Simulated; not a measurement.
# Se2NCs, LDA: a self-consistent calculation at fixed positions

Program: an electronic-structure code (development build), plane waves with its own PAW datasets. The cell is a known structure type with other elements put in, at an estimated volume. It was generated, and needn't be a real material.

## Input

Lengths are in Å, energies in eV and positions fractional. Keys for the starting density, mixing and convergence are left out.

```yaml
crystal:
  lattice:
    - [3.957313, 0.0, 0.0]
    - [-1.978657, 3.427138, 0.0]
    - [0.0, -2.284756, 7.543304]
  atoms:
    - { symbol: Se, position: [0.23179, 0.46358, 0.69537] }
    - { symbol: Se, position: [0.76821, 0.53642, 0.30463] }
    - { symbol: "N", position: [0.5, 0.0, 0.5] }
    - { symbol: Cs, position: [0.0, 0.0, 0.0] }
kpoints:
  mp_grid: { grid: [5, 6, 3], shift: [0.5, 0.0, 0.5] }
magnetization:
  spin_polarized: false
scf:
  occupations: { method: gaussian, width: 0.0362 }
  lower_state_search: "off"
hamiltonian:
  pseudopotentials: { kind: paw }
  xc: lda
basis:
  ecutwfc: 420
```

## Result

- Free energy: -16640.7144 eV per cell, -4160.1786 eV per atom (its zero depends on the PAW datasets)
- Energy extrapolated to zero smearing: -16640.7144 eV per cell
- Valence electrons: 46
- k-points at the start of the run: 46
- Spin: not polarised

Electrons near each atom are the smooth valence density's integral over a sphere (radii in Å: Se 1.40, N 1.02, Cs 1.40). The spheres may overlap, only waves up to 11 Å⁻¹ are summed, and the values aren't ionic charges.

| Atom | Electrons |
|---|---|
| Se 1 | 14.65 |
| Se 2 | 14.65 |
| N 3 | 4.07 |
| Cs 4 | 6.76 |

Long-wave Fourier components of the smooth valence density, as its integral over the cell times exp(-iG·r), in electrons:

| h k l | d, Å | Re | Im |
|---|---|---|---|
| 0 0 1 | 7.543 | -7.44 | 0.00 |
| 0 0 2 | 3.772 | -11.1 | 0.00 |
| 1 0 0 | 3.389 | 2.87 | 0.00 |
| 1 -1 0 | 3.389 | 2.87 | 0.00 |
| 0 1 -1 | 3.389 | 2.86 | 0.00 |
| 1 0 -1 | 3.280 | -15.4 | 0.00 |
| 1 -1 1 | 3.280 | -15.4 | 0.00 |
| 0 1 0 | 3.280 | -15.4 | 0.00 |
| 1 0 1 | 2.931 | 25.1 | 0.00 |
| 0 1 -2 | 2.931 | 25.1 | 0.00 |
| 1 -1 -1 | 2.931 | 25.1 | 0.00 |
| 1 0 -2 | 2.732 | 10.4 | 0.00 |
| 1 -1 2 | 2.732 | 10.4 | 0.00 |
| 0 1 1 | 2.732 | 10.4 | 0.00 |

This state isn't known to be the ground state.
